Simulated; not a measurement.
# CoCs2F6, PBEsol: a self-consistent calculation at fixed positions

Program: an electronic-structure code (development build), plane waves with its own PAW datasets. The cell is a known structure type with other elements put in, at an estimated volume. It was generated, and needn't be a real material.

## Input

Lengths are in Å, energies in eV and positions fractional. Keys for the starting density, mixing and convergence are left out.

```yaml
crystal:
  lattice:
    - [0.0, 4.49194171, 4.49194171]
    - [4.49194171, 0.0, 4.49194171]
    - [4.49194171, 4.49194171, 0.0]
  atoms:
    - { symbol: Co, position: [0.0, 0.0, 0.0], spin: 1.94 }
    - { symbol: Cs, position: [0.25, 0.25, 0.25], spin: 1.94 }
    - { symbol: Cs, position: [0.75, 0.75, 0.75], spin: 1.94 }
    - { symbol: F, position: [0.791083283, 0.208916717, 0.208916717], spin: 1.94 }
    - { symbol: F, position: [0.208916717, 0.791083283, 0.791083283], spin: 1.94 }
    - { symbol: F, position: [0.208916717, 0.791083283, 0.208916717], spin: 1.94 }
    - { symbol: F, position: [0.791083283, 0.208916717, 0.791083283], spin: 1.94 }
    - { symbol: F, position: [0.208916717, 0.208916717, 0.791083283], spin: 1.94 }
    - { symbol: F, position: [0.791083283, 0.791083283, 0.208916717], spin: 1.94 }
kpoints:
  mp_grid: { grid: [4, 4, 4], shift: [0.0, 0.0, 0.0] }
magnetization:
  spin_polarized: true
scf:
  occupations: { method: gaussian, width: 0.0247 }
hamiltonian:
  pseudopotentials: { kind: paw }
  xc: pbesol
basis:
  ecutwfc: 420
```

## Result

- Free energy: -21071.0236 eV per cell, -2341.2248 eV per atom (its zero depends on the PAW datasets)
- Valence electrons: 77
- Spin: collinear
- Total spin moment of the cell: about 1.0 μB

Electrons near each atom are the smooth valence density's integral over a sphere (radii in Å: Co 1.39, Cs 1.40, F 0.96). The spheres may overlap, only waves up to 11 Å⁻¹ are summed, and the values aren't ionic charges. The spin moments are the program's own, from other spheres that don't overlap.

| Atom | Electrons | Spin moment, μB |
|---|---|---|
| Co 1 | 17.67 | 0.80 |
| Cs 2 | 6.65 | 0.00 |
| Cs 3 | 6.65 | 0.00 |
| F 4 | 6.62 | 0.02 |
| F 5 | 6.62 | 0.02 |
| F 6 | 6.62 | 0.02 |
| F 7 | 6.62 | 0.02 |
| F 8 | 6.62 | 0.02 |
| F 9 | 6.62 | 0.02 |

Long-wave Fourier components of the smooth valence density, as its integral over the cell times exp(-iG·r), in electrons:

| h k l | d, Å | Re | Im |
|---|---|---|---|
| 0 0 1 | 5.187 | 24.8 | 0.00 |
| 0 1 0 | 5.187 | 24.8 | 0.00 |
| 1 0 0 | 5.187 | 24.8 | 0.00 |
| 1 1 1 | 5.187 | 24.8 | 0.00 |
| 0 1 1 | 4.492 | 18.0 | 0.00 |
| 1 0 1 | 4.492 | 18.0 | 0.00 |
| 1 1 0 | 4.492 | 18.0 | 0.00 |
| 1 2 1 | 3.176 | 11.0 | 0.00 |
| 2 1 1 | 3.176 | 10.9 | 0.00 |
| 0 1 -1 | 3.176 | 11.0 | 0.00 |
| 1 0 -1 | 3.176 | 10.9 | 0.00 |
| 1 1 2 | 3.176 | 10.9 | 0.00 |
| 1 -1 0 | 3.176 | 11.0 | 0.00 |
| 0 1 2 | 2.709 | 9.62 | 0.00 |

This state isn't known to be the ground state.
